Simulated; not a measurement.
# Cs2H6Ga6, r2SCAN: a self-consistent calculation at fixed positions

Program: an electronic-structure code (development build), plane waves with its own PAW datasets. The cell is a known structure type with other elements put in, then strained and with its atoms displaced. It was generated, and needn't be a real material.

## Input

Lengths are in Å, energies in eV and positions fractional. Keys for the starting density, mixing and convergence are left out.

```yaml
crystal:
  lattice:
    - [-0.182142, 5.538322, 5.456819]
    - [5.234548, 0.015782, 5.258895]
    - [5.304318, 5.410168, -0.053988]
  atoms:
    - { symbol: Cs, position: [0.250241, 0.253249, 0.247169] }
    - { symbol: Cs, position: [0.75122, 0.749466, 0.753425] }
    - { symbol: H, position: [0.757275, 0.246302, 0.241848] }
    - { symbol: H, position: [0.24068, 0.754377, 0.241928] }
    - { symbol: H, position: [0.2486, 0.755677, 0.757504] }
    - { symbol: H, position: [0.754355, 0.243271, 0.756999] }
    - { symbol: H, position: [0.246161, 0.245268, 0.757514] }
    - { symbol: H, position: [0.754519, 0.758671, 0.242382] }
    - { symbol: Ga, position: [0.874071, 0.126064, 0.127221] }
    - { symbol: Ga, position: [0.126677, 0.873857, 0.128886] }
    - { symbol: Ga, position: [0.12387, 0.87542, 0.871746] }
    - { symbol: Ga, position: [0.871327, 0.120531, 0.880045] }
    - { symbol: Ga, position: [0.125873, 0.127187, 0.874687] }
    - { symbol: Ga, position: [0.871038, 0.869791, 0.130115] }
kpoints:
  mp_grid: { grid: [3, 3, 3], shift: [0.5, 0.5, 0.5] }
magnetization:
  spin_polarized: false
scf:
  occupations: { method: fermi_dirac }
  lower_state_search: "off"
hamiltonian:
  pseudopotentials: { kind: paw }
  xc: r2scan
basis:
  ecutwfc: 500
```

## Result

- Free energy: -34182.0353 eV per cell, -2441.5739 eV per atom (its zero depends on the PAW datasets)
- Energy extrapolated to zero smearing: -34182.0353 eV per cell
- Valence electrons: 102
- k-points at the start of the run: 14
- Spin: not polarised

Electrons near each atom are the smooth valence density's integral over a sphere (radii in Å: Cs 1.40, H 0.66, Ga 1.40). The spheres may overlap, only waves up to 11 Å⁻¹ are summed, and the values aren't ionic charges.

| Atom | Electrons |
|---|---|
| Cs 1 | 6.64 |
| Cs 2 | 6.64 |
| H 3 | 0.90 |
| H 4 | 0.91 |
| H 5 | 0.89 |
| H 6 | 0.85 |
| H 7 | 0.87 |
| H 8 | 0.93 |
| Ga 9 | 14.88 |
| Ga 10 | 14.70 |
| Ga 11 | 14.83 |
| Ga 12 | 14.83 |
| Ga 13 | 14.79 |
| Ga 14 | 14.81 |

Long-wave Fourier components of the smooth valence density, as its integral over the cell times exp(-iG·r), in electrons:

| h k l | d, Å | Re | Im |
|---|---|---|---|
| 1 0 0 | 6.435 | 50.1 | 0.37 |
| 0 0 1 | 6.238 | 50.1 | -0.66 |
| 1 1 1 | 6.150 | 48.9 | 0.08 |
| 0 1 0 | 6.127 | 49.7 | 0.37 |
| 1 0 1 | 5.464 | 35.4 | 0.11 |
| 1 1 0 | 5.379 | 34.8 | 0.76 |
| 0 1 1 | 5.355 | 35.2 | -0.23 |
| 1 0 -1 | 3.886 | 26.9 | 0.73 |
| 2 1 1 | 3.884 | 26.4 | -0.06 |
| 1 -1 0 | 3.863 | 27.7 | 0.06 |
| 1 1 2 | 3.787 | 26.3 | -0.41 |
| 0 1 -1 | 3.785 | 26.9 | -0.23 |
| 1 2 1 | 3.710 | 25.7 | 0.21 |
| 2 0 1 | 3.341 | 12.9 | 0.50 |

This state isn't known to be the ground state.
